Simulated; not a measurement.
# K4P4Na2In2, r2SCAN: a self-consistent calculation at fixed positions

Program: an electronic-structure code (development build), plane waves with its own PAW datasets. The cell is strained, with displaced atoms. It was generated, and needn't be a real material.

## Input

Lengths are in Å, energies in eV and positions fractional. Keys for the starting density, mixing and convergence are left out.

```yaml
crystal:
  lattice:
    - [0.001466, 0.002677, 6.699081]
    - [6.633434, 0.012068, 0.001471]
    - [3.329502, 7.556996, -3.345797]
  atoms:
    - { symbol: K, position: [0.8238, 0.42881, 0.641366] }
    - { symbol: K, position: [0.209225, 0.582444, 0.353421] }
    - { symbol: K, position: [0.671218, 0.048956, 0.356922] }
    - { symbol: K, position: [0.323207, 0.934938, 0.640423] }
    - { symbol: P, position: [0.589163, 0.652188, 0.182025] }
    - { symbol: P, position: [0.339504, 0.393784, 0.775057] }
    - { symbol: P, position: [0.899359, 0.815711, 0.816693] }
    - { symbol: P, position: [0.084036, 0.170227, 0.204569] }
    - { symbol: Na, position: [0.264904, 0.012084, 0.007521] }
    - { symbol: Na, position: [0.717803, 0.984723, 0.991254] }
    - { symbol: In, position: [0.748304, 0.50974, 0.011268] }
    - { symbol: In, position: [0.252203, 0.487191, 0.011711] }
kpoints:
  mp_grid: { grid: [3, 3, 3], shift: [0.0, 0.0, 0.5] }
magnetization:
  spin_polarized: false
scf:
  occupations: { method: methfessel_paxton, width: 0.1769 }
  lower_state_search: "off"
hamiltonian:
  pseudopotentials: { kind: paw }
  xc: r2scan
basis:
  ecutwfc: 500
```

## Result

- Free energy: -23413.7299 eV per cell, -1951.1442 eV per atom (its zero depends on the PAW datasets)
- Energy extrapolated to zero smearing: -23413.7299 eV per cell
- Valence electrons: 100
- k-points at the start of the run: 14
- Spin: not polarised

Electrons near each atom are the smooth valence density's integral over a sphere (radii in Å: K 1.40, P 1.39, Na 1.40, In 1.40). The spheres may overlap, only waves up to 11 Å⁻¹ are summed, and the values aren't ionic charges.

| Atom | Electrons |
|---|---|
| K 1 | 7.83 |
| K 2 | 7.84 |
| K 3 | 7.83 |
| K 4 | 7.84 |
| P 5 | 4.46 |
| P 6 | 4.33 |
| P 7 | 4.39 |
| P 8 | 4.35 |
| Na 9 | 8.38 |
| Na 10 | 8.39 |
| In 11 | 11.44 |
| In 12 | 11.44 |

Long-wave Fourier components of the smooth valence density, as its integral over the cell times exp(-iG·r), in electrons:

| h k l | d, Å | Re | Im |
|---|---|---|---|
| 0 0 1 | 7.552 | 26.0 | -1.63 |
| 1 0 0 | 6.126 | -3.03 | -1.79 |
| 1 0 -1 | 6.122 | -0.80 | -0.90 |
| 0 1 1 | 6.082 | -6.76 | 0.67 |
| 0 1 0 | 6.066 | -7.18 | 2.10 |
| 1 1 0 | 4.715 | -5.76 | -0.69 |
| 1 -1 -1 | 4.713 | 0.45 | 0.55 |
| 1 0 1 | 4.026 | -1.58 | 2.23 |
| 1 0 -2 | 4.023 | -1.49 | 1.25 |
| 0 1 2 | 4.017 | -4.38 | 4.09 |
| 1 1 1 | 4.005 | 2.45 | -1.90 |
| 0 1 -1 | 4.003 | -4.31 | 0.39 |
| 1 -1 -2 | 4.002 | 11.3 | -2.70 |
| 1 -1 0 | 3.994 | -6.97 | 3.05 |

This state isn't known to be the ground state.
